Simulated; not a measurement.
# LaSn3, PBE: a self-consistent calculation at fixed positions

Program: an electronic-structure code (development build), plane waves with its own PAW datasets. The cell is a known structure type with other elements put in, at an estimated volume. It was generated, and needn't be a real material.

## Input

Lengths are in Å, energies in eV and positions fractional. Keys for the starting density, mixing and convergence are left out.

```yaml
crystal:
  lattice:
    - [4.751253, 0.0, 0.0]
    - [0.0, 4.751253, 0.0]
    - [0.0, 0.0, 4.751253]
  atoms:
    - { symbol: La, position: [0.0, 0.0, 0.0] }
    - { symbol: Sn, position: [0.0, 0.5, 0.5] }
    - { symbol: Sn, position: [0.5, 0.0, 0.5] }
    - { symbol: Sn, position: [0.5, 0.5, 0.0] }
kpoints:
  mp_grid: { grid: [4, 4, 4], shift: [0.5, 0.5, 0.5] }
magnetization:
  spin_polarized: false
scf:
  occupations: { method: fermi_dirac, width: 0.0565 }
  lower_state_search: "off"
hamiltonian:
  pseudopotentials: { kind: paw }
  xc: pbe
basis:
  ecutwfc: 420
```

## Result

- Free energy: -24325.0462 eV per cell, -6081.2616 eV per atom (its zero depends on the PAW datasets)
- Energy extrapolated to zero smearing: -24325.0325 eV per cell
- Valence electrons: 53
- k-points at the start of the run: 4
- Spin: not polarised

Electrons near each atom are the smooth valence density's integral over a sphere (radii in Å: La 1.40, Sn 1.40). The spheres may overlap, only waves up to 11 Å⁻¹ are summed, and the values aren't ionic charges.

| Atom | Electrons |
|---|---|
| La 1 | 8.28 |
| Sn 2 | 12.23 |
| Sn 3 | 12.23 |
| Sn 4 | 12.23 |

Long-wave Fourier components of the smooth valence density, as its integral over the cell times exp(-iG·r), in electrons:

| h k l | d, Å | Re | Im |
|---|---|---|---|
| 0 0 1 | 4.751 | -3.90 | 0.00 |
| 0 1 0 | 4.751 | -3.90 | 0.00 |
| 1 0 0 | 4.751 | -3.90 | 0.00 |
| 0 1 1 | 3.360 | -4.22 | 0.00 |
| 0 1 -1 | 3.360 | -4.22 | 0.00 |
| 1 0 1 | 3.360 | -4.22 | 0.00 |
| 1 0 -1 | 3.360 | -4.22 | 0.00 |
| 1 1 0 | 3.360 | -4.22 | 0.00 |
| 1 -1 0 | 3.360 | -4.22 | 0.00 |
| 1 1 1 | 2.743 | 25.8 | 0.00 |
| 1 1 -1 | 2.743 | 25.8 | 0.00 |
| 1 -1 1 | 2.743 | 25.8 | 0.00 |
| 1 -1 -1 | 2.743 | 25.8 | 0.00 |
| 0 0 2 | 2.376 | 21.7 | 0.00 |

This state isn't known to be the ground state.
